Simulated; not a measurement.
# Sc4S4Ag2Zr6, revPBE: a self-consistent calculation at fixed positions

Program: an electronic-structure code (development build), plane waves with its own PAW datasets. The cell is a stack of two films. It was generated, and needn't be a real material.

## Input

Lengths are in Å, energies in eV and positions fractional. Keys for the starting density, mixing and convergence are left out.

```yaml
crystal:
  lattice:
    - [3.88865, -0.020022, 0.022487]
    - [0.021542, -4.153036, 0.039396]
    - [0.114854, -0.187018, 19.700816]
  atoms:
    - { symbol: Sc, position: [0.824331, 0.613089, 0.055904] }
    - { symbol: Sc, position: [0.296232, 0.103941, 0.167816] }
    - { symbol: Sc, position: [0.824563, 0.60741, 0.281447] }
    - { symbol: Sc, position: [0.335338, 0.093232, 0.393648] }
    - { symbol: S, position: [0.32458, 0.094343, 0.057411] }
    - { symbol: S, position: [0.808902, 0.613822, 0.169834] }
    - { symbol: S, position: [0.319632, 0.108045, 0.280001] }
    - { symbol: S, position: [0.815736, 0.604465, 0.39407] }
    - { symbol: Ag, position: [0.21992, 0.76291, 0.665559] }
    - { symbol: Ag, position: [0.226826, 0.760352, 0.932186] }
    - { symbol: Zr, position: [0.208579, 0.254625, 0.523255] }
    - { symbol: Zr, position: [0.213112, 0.266873, 0.796506] }
    - { symbol: Zr, position: [0.710685, 0.260764, 0.66087] }
    - { symbol: Zr, position: [0.729039, 0.24649, 0.932287] }
    - { symbol: Zr, position: [0.70395, 0.76791, 0.524541] }
    - { symbol: Zr, position: [0.726864, 0.76506, 0.794355] }
kpoints:
  mp_grid: { grid: [5, 4, 1], shift: [0.5, 0.0, 0.5] }
magnetization:
  spin_polarized: false
scf:
  occupations: { method: fermi_dirac, width: 0.0414 }
  lower_state_search: "off"
hamiltonian:
  pseudopotentials: { kind: paw }
  xc: revpbe
basis:
  ecutwfc: 420
```

## Result

- Free energy: -52505.1800 eV per cell, -3281.5738 eV per atom (its zero depends on the PAW datasets)
- Energy extrapolated to zero smearing: -52505.1346 eV per cell
- Valence electrons: 178
- k-points at the start of the run: 11
- Spin: not polarised

Electrons near each atom are the smooth valence density's integral over a sphere (radii in Å: Sc 1.40, S 1.32, Ag 1.40, Zr 1.40). The spheres may overlap, only waves up to 11 Å⁻¹ are summed, and the values aren't ionic charges.

| Atom | Electrons |
|---|---|
| Sc 1 | 9.75 |
| Sc 2 | 10.03 |
| Sc 3 | 10.00 |
| Sc 4 | 9.79 |
| S 5 | 5.53 |
| S 6 | 5.70 |
| S 7 | 5.69 |
| S 8 | 5.53 |
| Ag 9 | 18.21 |
| Ag 10 | 18.23 |
| Zr 11 | 10.30 |
| Zr 12 | 10.21 |
| Zr 13 | 9.94 |
| Zr 14 | 10.00 |
| Zr 15 | 10.22 |
| Zr 16 | 10.20 |

Long-wave Fourier components of the smooth valence density, as its integral over the cell times exp(-iG·r), in electrons:

| h k l | d, Å | Re | Im |
|---|---|---|---|
| 0 0 1 | 19.697 | 2.91 | 17.9 |
| 0 0 2 | 9.849 | 0.97 | -0.82 |
| 0 0 3 | 6.566 | 8.19 | 9.98 |
| 0 0 4 | 4.924 | -1.30 | 14.5 |
| 0 1 0 | 4.152 | 3.43 | 15.4 |
| 0 1 1 | 4.079 | -12.1 | 5.78 |
| 0 1 -1 | 4.048 | 5.82 | 5.76 |
| 0 0 5 | 3.939 | -11.9 | 5.88 |
| 1 0 0 | 3.888 | 2.84 | -14.1 |
| 0 1 2 | 3.852 | 2.70 | 2.26 |
| 1 0 1 | 3.823 | 12.0 | 1.87 |
| 1 0 -1 | 3.806 | -4.36 | -1.43 |
| 0 1 -2 | 3.800 | -0.81 | 0.33 |
| 1 0 2 | 3.631 | -0.99 | -1.81 |

This state isn't known to be the ground state.
